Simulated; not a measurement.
# PbCoF6, PBE with spin-orbit coupling: a self-consistent calculation at fixed positions

Program: an electronic-structure code (development build), plane waves with its own PAW datasets. The cell is a known structure type with other elements put in, then strained and with its atoms displaced. It was generated, and needn't be a real material.

## Input

Lengths are in Å, energies in eV and positions fractional. Keys for the starting density, mixing and convergence are left out.

```yaml
crystal:
  lattice:
    - [2.614634, 4.539693, -7.9e-05]
    - [-2.629753, 4.548422, -0.005126]
    - [0.00956, -3.03206, 4.710467]
  atoms:
    - { symbol: Pb, position: [0.512492, 0.487584, 0.481036] }
    - { symbol: Co, position: [0.981195, 0.016408, 0.982066], spin: 3, spin_axis: [0.00171, -0.54125, 0.84086] }
    - { symbol: F, position: [0.228518, 0.619066, 0.749184] }
    - { symbol: F, position: [0.907692, 0.225349, 0.7679] }
    - { symbol: F, position: [0.635625, 0.890408, 0.747655] }
    - { symbol: F, position: [0.766428, 0.374819, 0.234417] }
    - { symbol: F, position: [0.103271, 0.751163, 0.244274] }
    - { symbol: F, position: [0.376186, 0.103897, 0.239233] }
kpoints:
  mp_grid: { grid: [4, 4, 4], shift: [0.0, 0.0, 0.5] }
magnetization:
  noncollinear: true
  spin_orbit: true
scf:
  occupations: { method: fermi_dirac, width: 0.0239 }
hamiltonian:
  pseudopotentials: { kind: paw_fr }
  xc: pbe
basis:
  ecutwfc: 420
```

## Result

- Free energy: -21919.3066 eV per cell, -2739.9133 eV per atom (its zero depends on the PAW datasets)
- Energy extrapolated to zero smearing: -21919.3041 eV per cell
- Valence electrons: 73
- k-points at the start of the run: 64
- Spin: spinor wavefunctions
- Total spin moment of the cell: about (0.1, -0.7, 3.0) μB

Electrons near each atom are the smooth valence density's integral over a sphere (radii in Å: Pb 1.40, Co 1.39, F 0.96). The spheres may overlap, only waves up to 11 Å⁻¹ are summed, and the values aren't ionic charges. The spin moments are the program's own, under a smooth weight round each atom that overlaps its neighbours', so an atom can show some of a neighbour's spin and they needn't add up to the total.

| Atom | Electrons | Spin moment (x, y, z), μB |
|---|---|---|
| Pb 1 | 12.11 | 0.00, 0.01, -0.03 |
| Co 2 | 17.05 | 0.09, -0.57, 2.60 |
| F 3 | 6.66 | 0.01, -0.03, 0.13 |
| F 4 | 6.73 | 0.01, -0.06, 0.29 |
| F 5 | 6.71 | 0.01, -0.04, 0.18 |
| F 6 | 6.73 | 0.01, -0.04, 0.17 |
| F 7 | 6.69 | 0.00, -0.01, 0.07 |
| F 8 | 6.70 | 0.00, -0.02, 0.11 |

Long-wave Fourier components of the smooth valence density, as its integral over the cell times exp(-iG·r), in electrons:

| h k l | d, Å | Re | Im |
|---|---|---|---|
| 0 0 1 | 4.709 | 6.13 | 0.45 |
| 1 1 -1 | 4.327 | 7.22 | -1.20 |
| 0 1 0 | 4.327 | 6.14 | -2.08 |
| 1 0 0 | 4.320 | 7.45 | 2.35 |
| 0 1 -1 | 3.828 | 26.1 | -5.03 |
| 1 1 0 | 3.820 | 25.6 | 1.03 |
| 1 0 -1 | 3.815 | 26.6 | -1.88 |
| 1 1 -2 | 2.790 | 15.4 | -5.72 |
| 1 0 1 | 2.788 | 15.7 | 4.06 |
| 0 1 1 | 2.787 | 15.2 | 0.92 |
| 1 2 -1 | 2.627 | 2.94 | -3.50 |
| 1 -1 0 | 2.622 | 3.83 | 2.14 |
| 2 1 -1 | 2.619 | 3.21 | -0.32 |
| 0 1 -2 | 2.402 | 2.81 | -3.12 |

This state isn't known to be the ground state.
